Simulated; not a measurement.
# C8Ca4, a composed functional: a self-consistent calculation at fixed positions

Program: an electronic-structure code (development build), plane waves with its own PAW datasets. The cell is strained, with displaced atoms. It was generated, and needn't be a real material.

## Input

Lengths are in Å, energies in eV and positions fractional. Keys for the starting density, mixing and convergence are left out.

```yaml
crystal:
  lattice:
    - [4.33754553, 6.14992741, -0.10854917]
    - [4.12360425, -6.01254726, 0.00255915]
    - [0.22596952, 0.27931106, -4.04561336]
  atoms:
    - { symbol: C, position: [0.31395038, 0.0598409, 0.80128644] }
    - { symbol: C, position: [0.68500306, 0.93579899, 0.19716491] }
    - { symbol: Ca, position: [0.51430837, 0.23378574, 0.27410607] }
    - { symbol: Ca, position: [0.48493314, 0.76230308, 0.71485435] }
    - { symbol: Ca, position: [0.98368517, 0.76783514, 0.22295111] }
    - { symbol: Ca, position: [0.01949926, 0.23554929, 0.79208893] }
    - { symbol: C, position: [0.19821769, 0.94821213, 0.67925923] }
    - { symbol: C, position: [0.8102456, 0.06408188, 0.31784729] }
    - { symbol: C, position: [0.75206087, 0.42976466, 0.687264] }
    - { symbol: C, position: [0.25124794, 0.56902337, 0.3126059] }
    - { symbol: C, position: [0.74930718, 0.56444423, 0.80701304] }
    - { symbol: C, position: [0.25329274, 0.43192563, 0.19503362] }
kpoints:
  mp_grid: { grid: [3, 3, 5], shift: [0.0, 0.5, 0.5] }
magnetization:
  spin_polarized: false
scf:
  occupations: { method: fermi_dirac, width: 0.0379 }
  lower_state_search: "off"
hamiltonian:
  pseudopotentials: { kind: paw }
  xc:
    exchange: { pbe: { weight: 1.0, kappa: 0.867, mu: 0.1034 } }
    correlation: lyp
basis:
  ecutwfc: 420
```

## Result

- Free energy: -9096.3971 eV per cell, -758.0331 eV per atom (its zero depends on the PAW datasets)
- Energy extrapolated to zero smearing: -9096.3971 eV per cell
- Valence electrons: 72
- k-points at the start of the run: 23
- Spin: not polarised

Electrons near each atom are the smooth valence density's integral over a sphere (radii in Å: C 1.06, Ca 1.40). The spheres may overlap, only waves up to 11 Å⁻¹ are summed, and the values aren't ionic charges.

| Atom | Electrons |
|---|---|
| C 1 | 4.62 |
| C 2 | 4.35 |
| Ca 3 | 8.37 |
| Ca 4 | 8.38 |
| Ca 5 | 8.35 |
| Ca 6 | 8.37 |
| C 7 | 4.61 |
| C 8 | 4.34 |
| C 9 | 4.64 |
| C 10 | 4.62 |
| C 11 | 4.65 |
| C 12 | 4.62 |

Long-wave Fourier components of the smooth valence density, as its integral over the cell times exp(-iG·r), in electrons:

| h k l | d, Å | Re | Im |
|---|---|---|---|
| 1 0 0 | 7.021 | -0.49 | -0.30 |
| 0 1 0 | 6.835 | 3.51 | -0.28 |
| 1 -1 0 | 6.061 | 0.24 | -0.01 |
| 1 1 0 | 4.220 | -0.31 | -0.42 |
| 0 0 1 | 4.040 | -0.46 | -0.22 |
| 2 -1 0 | 3.686 | 7.51 | -0.22 |
| 1 0 1 | 3.663 | 4.90 | 0.00 |
| 1 -2 0 | 3.604 | 0.29 | -0.57 |
| 2 0 0 | 3.510 | 5.30 | 0.23 |
| 0 1 1 | 3.494 | -0.13 | -1.10 |
| 1 -1 1 | 3.487 | -1.21 | 0.10 |
| 0 1 -1 | 3.461 | -0.47 | -0.74 |
| 0 2 0 | 3.417 | -9.61 | -0.14 |
| 1 0 -1 | 3.359 | 1.59 | 0.16 |

This state isn't known to be the ground state.
